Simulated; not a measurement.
# S5Ga2Mn2, a composed functional: a self-consistent calculation at fixed positions

Program: an electronic-structure code (development build), plane waves with its own PAW datasets. The cell is a known structure type with other elements put in, at an estimated volume. It was generated, and needn't be a real material.

## Input

Lengths are in Å, energies in eV and positions fractional. Keys for the starting density, mixing and convergence are left out.

```yaml
crystal:
  lattice:
    - [3.69744478, 0.0, 0.0]
    - [-1.84872289, 3.20208301, 0.0]
    - [-1.84872289, 1.06736067, 14.81218593]
  atoms:
    - { symbol: S, position: [0.607, 0.393, 0.821] }
    - { symbol: S, position: [0.469, 0.531, 0.407] }
    - { symbol: S, position: [0.744, 0.256, 0.232] }
    - { symbol: S, position: [0.005, 0.995, 0.015] }
    - { symbol: S, position: [0.868, 0.132, 0.604] }
    - { symbol: Ga, position: [0.106, 0.894, 0.318] }
    - { symbol: Ga, position: [0.921, 0.079, 0.763] }
    - { symbol: Mn, position: [0.691, 0.309, 0.073] }
    - { symbol: Mn, position: [0.521, 0.479, 0.563] }
kpoints:
  mp_grid: { grid: [6, 6, 2], shift: [0.0, 0.0, 0.5] }
magnetization:
  spin_polarized: false
scf:
  occupations: { method: cold, width: 0.0372 }
  lower_state_search: "off"
hamiltonian:
  pseudopotentials: { kind: paw }
  xc: { exchange: { b88: 0.71, pbe: 0.29 }, correlation: pbesol }
basis:
  ecutwfc: 420
```

## Result

- Free energy: -19946.0466 eV per cell, -2216.2274 eV per atom (its zero depends on the PAW datasets)
- Energy extrapolated to zero smearing: -19946.0462 eV per cell
- Valence electrons: 86
- k-points at the start of the run: 21
- Spin: not polarised

Electrons near each atom are the smooth valence density's integral over a sphere (radii in Å: S 1.32, Ga 1.40, Mn 1.40). The spheres may overlap, only waves up to 11 Å⁻¹ are summed, and the values aren't ionic charges.

| Atom | Electrons |
|---|---|
| S 1 | 5.40 |
| S 2 | 5.38 |
| S 3 | 5.37 |
| S 4 | 5.38 |
| S 5 | 5.66 |
| Ga 6 | 12.03 |
| Ga 7 | 12.28 |
| Mn 8 | 14.53 |
| Mn 9 | 14.86 |

Long-wave Fourier components of the smooth valence density, as its integral over the cell times exp(-iG·r), in electrons:

| h k l | d, Å | Re | Im |
|---|---|---|---|
| 0 0 1 | 14.812 | -5.14 | -0.54 |
| 0 0 2 | 7.406 | -1.16 | -8.34 |
| 0 0 3 | 4.937 | 6.57 | -6.51 |
| 0 0 4 | 3.703 | 5.09 | -38.2 |
| 0 1 0 | 3.194 | 0.54 | -16.3 |
| 1 0 0 | 3.194 | 0.54 | 16.3 |
| 1 -1 -1 | 3.194 | 0.54 | -16.3 |
| 0 1 1 | 3.169 | 12.8 | -10.6 |
| 1 0 -1 | 3.169 | 12.8 | 10.6 |
| 1 -1 0 | 3.169 | 12.8 | -10.6 |
| 0 1 -1 | 3.077 | 0.40 | -9.61 |
| 1 0 1 | 3.077 | 0.40 | 9.61 |
| 1 -1 -2 | 3.077 | 0.40 | -9.61 |
| 0 1 2 | 3.013 | -32.5 | 7.97 |

This state isn't known to be the ground state.
